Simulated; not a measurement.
# Na4Cl4, PBE: a self-consistent calculation at fixed positions

Program: an electronic-structure code (development build), plane waves with its own PAW datasets. The cell is disordered. It was generated, and needn't be a real material.

## Input

Lengths are in Å, energies in eV and positions fractional. Keys for the starting density, mixing and convergence are left out.

```yaml
crystal:
  lattice:
    - [5.259014, 0.559213, -0.060813]
    - [-0.729314, 6.728565, -1.021149]
    - [0.376669, 0.258111, 5.877521]
  atoms:
    - { symbol: Na, position: [0.832814, 0.636015, 0.89438] }
    - { symbol: Na, position: [0.377757, 0.287346, 0.883349] }
    - { symbol: Na, position: [0.619542, 0.427347, 0.387384] }
    - { symbol: Na, position: [0.11531, 0.121435, 0.388932] }
    - { symbol: Cl, position: [0.279994, 0.864142, 0.722787] }
    - { symbol: Cl, position: [0.114642, 0.597032, 0.44462] }
    - { symbol: Cl, position: [0.880758, 0.103749, 0.871341] }
    - { symbol: Cl, position: [0.305562, 0.759516, 0.115404] }
kpoints:
  mp_grid: { grid: [4, 3, 3], shift: [0.5, 0.5, 0.0] }
magnetization:
  spin_polarized: false
scf:
  occupations: { method: fermi_dirac }
  lower_state_search: "off"
hamiltonian:
  pseudopotentials: { kind: paw }
  xc: pbe
basis:
  ecutwfc: 420
```

## Result

- Free energy: -10269.5022 eV per cell, -1283.6878 eV per atom (its zero depends on the PAW datasets)
- Energy extrapolated to zero smearing: -10269.4662 eV per cell
- Valence electrons: 64
- k-points at the start of the run: 18
- Spin: not polarised

Electrons near each atom are the smooth valence density's integral over a sphere (radii in Å: Na 1.40, Cl 1.28). The spheres may overlap, only waves up to 11 Å⁻¹ are summed, and the values aren't ionic charges.

| Atom | Electrons |
|---|---|
| Na 1 | 8.15 |
| Na 2 | 8.18 |
| Na 3 | 8.19 |
| Na 4 | 8.17 |
| Cl 5 | 6.25 |
| Cl 6 | 6.21 |
| Cl 7 | 6.17 |
| Cl 8 | 6.22 |

Long-wave Fourier components of the smooth valence density, as its integral over the cell times exp(-iG·r), in electrons:

| h k l | d, Å | Re | Im |
|---|---|---|---|
| 0 1 0 | 6.801 | -4.28 | -0.28 |
| 0 0 1 | 5.848 | 2.01 | 4.25 |
| 1 0 0 | 5.280 | 3.91 | -9.37 |
| 0 1 -1 | 4.704 | 3.64 | -0.92 |
| 0 1 1 | 4.206 | 0.99 | 7.89 |
| 1 1 0 | 4.183 | 7.94 | -5.35 |
| 1 -1 0 | 4.159 | 5.23 | -13.0 |
| 1 0 1 | 4.035 | -5.48 | 4.08 |
| 1 0 -1 | 3.813 | -1.05 | 3.60 |
| 1 -1 1 | 3.587 | 3.63 | 0.85 |
| 1 1 -1 | 3.442 | -1.35 | 14.1 |
| 0 2 0 | 3.401 | -4.61 | -8.41 |
| 1 1 1 | 3.364 | -12.9 | -1.77 |
| 1 -1 -1 | 3.220 | -1.77 | 0.13 |

This state isn't known to be the ground state.
